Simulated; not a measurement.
# TmTa, LDA with spin-orbit coupling: a self-consistent calculation at fixed positions

Program: an electronic-structure code (development build), plane waves with its own PAW datasets. The cell is a known structure type with other elements put in, then strained and with its atoms displaced. It was generated, and needn't be a real material.

## Input

Lengths are in Å, energies in eV and positions fractional. Keys for the starting density, mixing and convergence are left out.

```yaml
crystal:
  lattice:
    - [3.660515, -0.013874, 0.037862]
    - [-0.013874, 3.637566, -0.060084]
    - [0.037862, -0.060084, 3.679225]
  atoms:
    - { symbol: Tm, position: [0.979764, 0.965962, 0.071828], spin: 2, spin_axis: [0.01029, -0.01633, 0.99981] }
    - { symbol: Ta, position: [0.521621, 0.472069, 0.532847] }
kpoints:
  mp_grid: { grid: [5, 5, 5], shift: [0.0, 0.0, 0.5] }
magnetization:
  noncollinear: true
  spin_orbit: true
scf:
  occupations: { method: methfessel_paxton, width: 0.0107 }
hamiltonian:
  pseudopotentials: { kind: paw_fr }
  xc: lda
basis:
  ecutwfc: 420
```

## Result

- Free energy: -22399.3147 eV per cell, -11199.6574 eV per atom (its zero depends on the PAW datasets)
- Energy extrapolated to zero smearing: -22399.3147 eV per cell
- Valence electrons: 36
- k-points at the start of the run: 125
- Spin: spinor wavefunctions
- Total spin moment of the cell: about (-0.4, 0.4, 0.5) μB

Electrons near each atom are the smooth valence density's integral over a sphere (radii in Å: Tm 1.40, Ta 1.40). The spheres may overlap, only waves up to 11 Å⁻¹ are summed, and the values aren't ionic charges. The spin moments are the program's own, under a smooth weight round each atom that overlaps its neighbours', so an atom can show some of a neighbour's spin and they needn't add up to the total.

| Atom | Electrons | Spin moment (x, y, z), μB |
|---|---|---|
| Tm 1 | 20.98 | -0.56, 0.56, 0.65 |
| Ta 2 | 11.00 | 0.07, -0.07, -0.06 |

Long-wave Fourier components of the smooth valence density, as its integral over the cell times exp(-iG·r), in electrons:

| h k l | d, Å | Re | Im |
|---|---|---|---|
| 0 0 1 | 3.677 | 7.85 | -6.00 |
| 1 0 0 | 3.660 | 9.37 | 3.33 |
| 0 1 0 | 3.636 | 9.15 | 2.31 |
| 0 1 -1 | 2.629 | 16.4 | 10.9 |
| 1 0 1 | 2.621 | 18.8 | -6.42 |
| 1 -1 0 | 2.589 | 19.3 | -2.88 |
| 1 1 0 | 2.570 | 18.7 | 4.96 |
| 1 0 -1 | 2.568 | 17.1 | 8.13 |
| 0 1 1 | 2.544 | 18.9 | -3.48 |
| 1 -1 1 | 2.155 | 7.20 | -4.39 |
| 1 1 -1 | 2.115 | 4.86 | 7.73 |
| 1 1 1 | 2.098 | 8.30 | -0.71 |
| 1 -1 -1 | 2.080 | 7.53 | 4.65 |
| 0 0 2 | 1.839 | 9.24 | -9.50 |

This state isn't known to be the ground state. An open f shell has many self-consistent states, and a run often ends in a higher one.
